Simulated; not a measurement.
# La4Ga2O8, r2SCAN: a self-consistent calculation at fixed positions

Program: an electronic-structure code (development build), plane waves with its own PAW datasets. The cell is a slab in vacuum. It was generated, and needn't be a real material.

## Input

Lengths are in Å, energies in eV and positions fractional. Keys for the starting density, mixing and convergence are left out.

```yaml
crystal:
  lattice:
    - [5.959036, 0.0, 0.0]
    - [0.066632, 7.043804, 0.0]
    - [0.0, 0.0, 13.119227]
  atoms:
    - { symbol: La, position: [0.458145, 0.767137, 0.016215] }
    - { symbol: La, position: [0.907517, 0.908182, 0.201292] }
    - { symbol: La, position: [0.890144, 0.412996, 0.093396] }
    - { symbol: La, position: [0.399217, 0.557968, 0.288699] }
    - { symbol: Ga, position: [0.43706, 0.14536, 0.155422] }
    - { symbol: Ga, position: [0.903668, 0.36154, 0.371681] }
    - { symbol: O, position: [0.667131, 0.100462, 0.050937] }
    - { symbol: O, position: [0.166458, 0.269127, 0.245994] }
    - { symbol: O, position: [0.17724, 0.032129, 0.085313] }
    - { symbol: O, position: [0.683756, 0.227536, 0.27065] }
    - { symbol: O, position: [0.167916, 0.642816, 0.166482] }
    - { symbol: O, position: [0.674767, 0.849091, 0.346851] }
    - { symbol: O, position: [0.688106, 0.646314, 0.146372] }
    - { symbol: O, position: [0.177107, 0.866331, 0.365318] }
kpoints:
  mp_grid: { grid: [3, 3, 1], shift: [0.0, 0.0, 0.0] }
magnetization:
  spin_polarized: false
scf:
  occupations: { method: fermi_dirac }
  lower_state_search: "off"
hamiltonian:
  pseudopotentials: { kind: paw }
  xc: r2scan
basis:
  ecutwfc: 500
```

## Result

- Free energy: -37193.8554 eV per cell, -2656.7040 eV per atom (its zero depends on the PAW datasets)
- Energy extrapolated to zero smearing: -37193.7325 eV per cell
- Valence electrons: 118
- k-points at the start of the run: 5
- Spin: not polarised

Electrons near each atom are the smooth valence density's integral over a sphere (radii in Å: La 1.40, Ga 1.40, O 0.95). The spheres may overlap, only waves up to 11 Å⁻¹ are summed, and the values aren't ionic charges.

| Atom | Electrons |
|---|---|
| La 1 | 8.09 |
| La 2 | 8.21 |
| La 3 | 8.20 |
| La 4 | 8.16 |
| Ga 5 | 12.15 |
| Ga 6 | 11.65 |
| O 7 | 5.60 |
| O 8 | 5.56 |
| O 9 | 5.62 |
| O 10 | 5.56 |
| O 11 | 5.69 |
| O 12 | 5.41 |
| O 13 | 5.77 |
| O 14 | 5.34 |

Long-wave Fourier components of the smooth valence density, as its integral over the cell times exp(-iG·r), in electrons:

| h k l | d, Å | Re | Im |
|---|---|---|---|
| 0 0 1 | 13.119 | 26.7 | -82.3 |
| 0 1 0 | 7.044 | 3.32 | -4.25 |
| 0 0 2 | 6.560 | -18.8 | -16.4 |
| 0 1 1 | 6.206 | 2.09 | 1.61 |
| 0 1 -1 | 6.206 | 15.3 | 1.97 |
| 1 0 0 | 5.959 | -1.26 | 5.24 |
| 1 0 1 | 5.425 | -8.86 | -3.89 |
| 1 0 -1 | 5.425 | -13.8 | 0.38 |
| 0 1 2 | 4.800 | 2.04 | -2.50 |
| 0 1 -2 | 4.800 | 7.20 | 14.3 |
| 1 1 0 | 4.571 | -1.81 | -9.58 |
| 1 -1 0 | 4.528 | -13.9 | 1.93 |
| 1 0 2 | 4.411 | -7.04 | 10.5 |
| 1 0 -2 | 4.411 | 2.07 | -4.36 |

This state isn't known to be the ground state.
